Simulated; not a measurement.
# ThAs, HSE06: a self-consistent calculation at fixed positions

Program: an electronic-structure code (development build), plane waves with its own PAW datasets. The cell is a known structure type with other elements put in, at an estimated volume. It was generated, and needn't be a real material.

## Input

Lengths are in Å, energies in eV and positions fractional. Keys for the starting density, mixing and convergence are left out.

```yaml
crystal:
  lattice:
    - [0.0, 2.946622, 2.946622]
    - [2.946622, 0.0, 2.946622]
    - [2.946622, 2.946622, 0.0]
  atoms:
    - { symbol: Th, position: [0.0, 0.0, 0.0] }
    - { symbol: As, position: [0.5, 0.5, 0.5] }
kpoints:
  mp_grid: { grid: [3, 3, 3], shift: [0, 0, 0] }
magnetization:
  spin_polarized: false
scf:
  occupations: { method: fermi_dirac }
hamiltonian:
  pseudopotentials: { kind: paw }
  xc: hse06
basis:
  ecutwfc: 420
```

## Result

The hybrid ran on the mesh above. Its free energy and density were then corrected to a 5×5×5 mesh, by adding the change that a PBE run showed between the two meshes.

- Free energy: -18096.3710 eV per cell, -9048.1855 eV per atom (its zero depends on the PAW datasets)
- Valence electrons: 27
- k-points at the start of the run: 4
- Spin: not polarised

Electrons near each atom are the smooth valence density's integral over a sphere (radii in Å: Th 1.40, As 1.40). The spheres may overlap, only waves up to 11 Å⁻¹ are summed, and the values aren't ionic charges.

| Atom | Electrons |
|---|---|
| Th 1 | 8.53 |
| As 2 | 14.43 |

Long-wave Fourier components of the smooth valence density, as its integral over the cell times exp(-iG·r), in electrons:

| h k l | d, Å | Re | Im |
|---|---|---|---|
| 0 0 1 | 3.402 | -6.20 | 0.00 |
| 0 1 0 | 3.402 | -6.20 | 0.00 |
| 1 0 0 | 3.402 | -6.20 | 0.00 |
| 1 1 1 | 3.402 | -6.20 | 0.00 |
| 0 1 1 | 2.947 | 13.6 | 0.00 |
| 1 0 1 | 2.947 | 13.6 | 0.00 |
| 1 1 0 | 2.947 | 13.6 | 0.00 |
| 0 1 -1 | 2.084 | 8.67 | 0.00 |
| 1 0 -1 | 2.084 | 8.67 | 0.00 |
| 1 1 2 | 2.084 | 8.67 | 0.00 |
| 1 2 1 | 2.084 | 8.67 | 0.00 |
| 1 -1 0 | 2.084 | 8.67 | 0.00 |
| 2 1 1 | 2.084 | 8.67 | 0.00 |
| 0 1 2 | 1.777 | -5.77 | 0.00 |

This state isn't known to be the ground state.
